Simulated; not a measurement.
# Al2H8Na2, PBE: a self-consistent calculation at fixed positions

Program: an electronic-structure code (development build), plane waves with its own PAW datasets. The cell is strained, with displaced atoms. It was generated, and needn't be a real material.

## Input

Lengths are in Å, energies in eV and positions fractional. Keys for the starting density, mixing and convergence are left out.

```yaml
crystal:
  lattice:
    - [-0.062463, 4.986175, 0.048034]
    - [4.930374, -0.062463, -0.059028]
    - [2.499431, 2.408576, -5.358618]
  atoms:
    - { symbol: Al, position: [0.866129, 0.623835, 0.753081] }
    - { symbol: Al, position: [0.134691, 0.366834, 0.257127] }
    - { symbol: H, position: [0.648904, 0.319025, 0.898721] }
    - { symbol: H, position: [0.819942, 0.43772, 0.408393] }
    - { symbol: H, position: [0.932397, 0.773056, 0.918237] }
    - { symbol: H, position: [0.295289, 0.156297, 0.400014] }
    - { symbol: H, position: [0.359367, 0.687714, 0.0876] }
    - { symbol: H, position: [0.193263, 0.575498, 0.592025] }
    - { symbol: H, position: [0.061219, 0.222778, 0.089132] }
    - { symbol: H, position: [0.717062, 0.850834, 0.577098] }
    - { symbol: Na, position: [0.369705, 0.108841, 0.773333] }
    - { symbol: Na, position: [0.624731, 0.888298, 0.237572] }
kpoints:
  mp_grid: { grid: [4, 4, 4], shift: [0.5, 0.5, 0.5] }
magnetization:
  spin_polarized: false
scf:
  occupations: { method: fermi_dirac }
  lower_state_search: "off"
hamiltonian:
  pseudopotentials: { kind: paw }
  xc: pbe
basis:
  ecutwfc: 420
```

## Result

- Free energy: -4176.2329 eV per cell, -348.0194 eV per atom (its zero depends on the PAW datasets)
- Energy extrapolated to zero smearing: -4176.2329 eV per cell
- Valence electrons: 32
- k-points at the start of the run: 32
- Spin: not polarised

Electrons near each atom are the smooth valence density's integral over a sphere (radii in Å: Al 1.40, H 0.66, Na 1.40). The spheres may overlap, only waves up to 11 Å⁻¹ are summed, and the values aren't ionic charges.

| Atom | Electrons |
|---|---|
| Al 1 | 2.53 |
| Al 2 | 2.57 |
| H 3 | 0.74 |
| H 4 | 0.69 |
| H 5 | 0.71 |
| H 6 | 0.73 |
| H 7 | 0.72 |
| H 8 | 0.69 |
| H 9 | 0.71 |
| H 10 | 0.70 |
| Na 11 | 8.25 |
| Na 12 | 8.25 |

Long-wave Fourier components of the smooth valence density, as the integral over the cell of the density times exp(-iG·r), in electrons:

| h k l | d, Å | Re | Im |
|---|---|---|---|
| 0 0 1 | 5.351 | 1.73 | -0.15 |
| 1 0 0 | 4.552 | -7.84 | -0.14 |
| 0 1 1 | 4.518 | 7.86 | -0.39 |
| 1 0 1 | 4.486 | 6.63 | -0.17 |
| 0 1 0 | 4.436 | 8.66 | 0.13 |
| 1 -1 0 | 3.549 | -1.01 | -0.02 |
| 1 1 1 | 3.462 | 0.01 | 0.08 |
| 1 -1 -1 | 3.000 | -14.3 | -0.46 |
| 1 0 -1 | 2.928 | -8.52 | -0.52 |
| 0 1 2 | 2.923 | -5.97 | 0.75 |
| 1 -1 1 | 2.916 | 14.2 | -0.48 |
| 1 1 2 | 2.911 | 13.8 | -0.69 |
| 1 1 0 | 2.902 | -14.1 | -0.36 |
| 1 0 2 | 2.875 | 9.22 | -0.45 |

This state isn't known to be the ground state.
